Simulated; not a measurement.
# Be2Sr2, PBE0: a self-consistent calculation at fixed positions

Program: an electronic-structure code (development build), plane waves with its own PAW datasets. The cell is a known structure type with other elements put in, at an estimated volume. It was generated, and needn't be a real material.

## Input

Lengths are in Å, energies in eV and positions fractional. Keys for the starting density, mixing and convergence are left out.

```yaml
crystal:
  lattice:
    - [3.675699, 0.0, 0.0]
    - [-1.83785, 3.183253, 0.0]
    - [0.0, 0.0, 5.625081]
  atoms:
    - { symbol: Be, position: [0.0, 0.0, 0.0] }
    - { symbol: Be, position: [0.0, 0.0, 0.5] }
    - { symbol: Sr, position: [0.3333, 0.6667, 0.25] }
    - { symbol: Sr, position: [0.6666, 0.3333, 0.75] }
kpoints:
  mp_grid: { grid: [4, 4, 2], shift: [0, 0, 0] }
magnetization:
  spin_polarized: false
scf:
  occupations: { method: gaussian, width: 0.0221 }
hamiltonian:
  pseudopotentials: { kind: paw }
  xc: pbe0
basis:
  ecutwfc: 420
```

## Result

The hybrid ran on the mesh above. Its free energy and density were then corrected to a 6×6×3 mesh, by adding the change that a PBE run showed between the two meshes.

- Free energy: -7269.4307 eV per cell, -1817.3577 eV per atom (its zero depends on the PAW datasets)
- Valence electrons: 24
- k-points at the start of the run: 14
- Spin: not polarised

Electrons near each atom are the smooth valence density's integral over a sphere (radii in Å: Be 1.31, Sr 1.40). The spheres may overlap, only waves up to 11 Å⁻¹ are summed, and the values aren't ionic charges.

| Atom | Electrons |
|---|---|
| Be 1 | 2.06 |
| Be 2 | 2.06 |
| Sr 3 | 8.51 |
| Sr 4 | 8.51 |

Long-wave Fourier components of the smooth valence density, as its integral over the cell times exp(-iG·r), in electrons:

| h k l | d, Å | Re | Im |
|---|---|---|---|
| 0 1 0 | 3.183 | -3.48 | 0.00 |
| 1 -1 0 | 3.183 | -3.47 | 0.00 |
| 1 0 0 | 3.183 | -3.47 | 0.00 |
| 0 0 2 | 2.812 | -7.69 | 0.00 |
| 0 1 1 | 2.770 | 7.29 | 0.00 |
| 0 1 -1 | 2.770 | -7.29 | 0.00 |
| 1 0 1 | 2.770 | -7.29 | 0.00 |
| 1 0 -1 | 2.770 | 7.29 | 0.00 |
| 1 -1 1 | 2.770 | 7.29 | 0.00 |
| 1 -1 -1 | 2.770 | -7.29 | 0.00 |
| 0 1 2 | 2.108 | 2.67 | 0.00 |
| 0 1 -2 | 2.108 | 2.67 | 0.00 |
| 1 0 2 | 2.108 | 2.68 | 0.00 |
| 1 0 -2 | 2.108 | 2.68 | 0.00 |

This state isn't known to be the ground state.
